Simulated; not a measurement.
# La2Br3, PBE with spin-orbit coupling: a self-consistent calculation at fixed positions

Program: an electronic-structure code (development build), plane waves with its own PAW datasets. The cell is a known structure type with other elements put in, at an estimated volume, with no exact symmetry. It was generated, and needn't be a real material.

## Input

Lengths are in Å, energies in eV and positions fractional. Keys for the starting density, mixing and convergence are left out.

```yaml
crystal:
  lattice:
    - [4.91942611, 0.00302859, -0.00469014]
    - [-2.45709005, 4.24835947, -0.00261245]
    - [-0.0073046, -0.00891489, 7.66906219]
  atoms:
    - { symbol: La, position: [0.337974, 0.65214, 0.250896] }
    - { symbol: La, position: [0.684533, 0.33415, 0.751175] }
    - { symbol: Br, position: [0.249029, 0.257023, 0.997444] }
    - { symbol: Br, position: [0.738492, 0.98728, 0.003128] }
    - { symbol: Br, position: [0.985507, 0.741046, 0.999814] }
kpoints:
  mp_grid: { grid: [4, 4, 3], shift: [0.5, 0.0, 0.0] }
magnetization:
  noncollinear: true
  spin_orbit: true
scf:
  occupations: { method: gaussian, width: 0.1846 }
hamiltonian:
  pseudopotentials: { kind: paw_fr }
  xc: pbe
basis:
  ecutwfc: 420
```

## Result

- Free energy: -20852.7321 eV per cell, -4170.5464 eV per atom (its zero depends on the PAW datasets)
- Energy extrapolated to zero smearing: -20852.6863 eV per cell
- Valence electrons: 43
- k-points at the start of the run: 24
- Spin: spinor wavefunctions, with every site's spin moment under 0.01 μB

Electrons near each atom are the smooth valence density's integral over a sphere (radii in Å: La 1.40, Br 1.40). The spheres may overlap, only waves up to 11 Å⁻¹ are summed, and the values aren't ionic charges.

| Atom | Electrons |
|---|---|
| La 1 | 8.37 |
| La 2 | 8.37 |
| Br 3 | 6.96 |
| Br 4 | 7.07 |
| Br 5 | 7.04 |

Long-wave Fourier components of the smooth valence density, as its integral over the cell times exp(-iG·r), in electrons:

| h k l | d, Å | Re | Im |
|---|---|---|---|
| 0 0 1 | 7.669 | 18.3 | -0.02 |
| 1 0 0 | 4.260 | -1.75 | 0.80 |
| 1 -1 0 | 4.255 | -1.60 | 0.93 |
| 0 1 0 | 4.250 | -2.89 | 0.05 |
| 0 0 2 | 3.834 | 0.97 | 0.13 |
| 1 0 -1 | 3.728 | 12.9 | -0.30 |
| 1 -1 -1 | 3.722 | -5.73 | 1.18 |
| 0 1 -1 | 3.721 | -5.99 | -0.08 |
| 1 -1 1 | 3.720 | 13.3 | -0.86 |
| 1 0 1 | 3.720 | -6.14 | 1.10 |
| 0 1 1 | 3.714 | 12.4 | 0.53 |
| 1 0 -2 | 2.854 | 5.79 | -0.05 |
| 0 1 -2 | 2.850 | 5.93 | 0.52 |
| 1 -1 -2 | 2.849 | 5.91 | -0.30 |

This state isn't known to be the ground state.
